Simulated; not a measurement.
# MnGd, PBE: a self-consistent calculation at fixed positions

Program: an electronic-structure code (development build), plane waves with its own PAW datasets. The cell is a known structure type with other elements put in, then strained and with its atoms displaced. It was generated, and needn't be a real material.

## Input

Lengths are in Å, energies in eV and positions fractional. Keys for the starting density, mixing and convergence are left out.

```yaml
crystal:
  lattice:
    - [3.580389, 0.020355, -0.018697]
    - [0.020355, 3.411805, 0.0176]
    - [-0.018697, 0.0176, 3.53358]
  atoms:
    - { symbol: Mn, position: [0.02591, 0.953, 0.925693] }
    - { symbol: Gd, position: [0.540393, 0.569806, 0.517886] }
kpoints:
  mp_grid: { grid: [5, 5, 5], shift: [0.5, 0.0, 0.5] }
magnetization:
  spin_polarized: false
scf:
  occupations: { method: fermi_dirac }
  lower_state_search: "off"
hamiltonian:
  pseudopotentials: { kind: paw }
  xc: pbe
basis:
  ecutwfc: 420
```

## Result

- Free energy: -13222.7492 eV per cell, -6611.3746 eV per atom (its zero depends on the PAW datasets)
- Energy extrapolated to zero smearing: -13222.3955 eV per cell
- Valence electrons: 33
- k-points at the start of the run: 63
- Spin: not polarised

Electrons near each atom are the smooth valence density's integral over a sphere (radii in Å: Mn 1.40, Gd 1.40). The spheres may overlap, only waves up to 11 Å⁻¹ are summed, and the values aren't ionic charges.

| Atom | Electrons |
|---|---|
| Mn 1 | 14.31 |
| Gd 2 | 16.02 |

Long-wave Fourier components of the smooth valence density, as its integral over the cell times exp(-iG·r), in electrons:

| h k l | d, Å | Re | Im |
|---|---|---|---|
| 1 0 0 | 3.580 | -0.31 | 1.17 |
| 0 0 1 | 3.533 | -1.68 | 6.53 |
| 0 1 0 | 3.412 | 0.17 | 8.26 |
| 1 0 -1 | 2.528 | 16.2 | -6.68 |
| 1 0 1 | 2.502 | 16.9 | -0.41 |
| 1 1 0 | 2.484 | 15.7 | -4.36 |
| 0 1 1 | 2.467 | 13.9 | 1.71 |
| 1 -1 0 | 2.455 | 16.5 | -2.40 |
| 0 1 -1 | 2.442 | 17.0 | -4.29 |
| 1 1 1 | 2.032 | 1.54 | 9.17 |
| 1 1 -1 | 2.032 | 1.53 | 1.22 |
| 1 -1 -1 | 2.030 | -1.92 | -8.05 |
| 1 -1 1 | 2.003 | 0.90 | -0.41 |
| 2 0 0 | 1.790 | 11.0 | -4.75 |

This state isn't known to be the ground state.
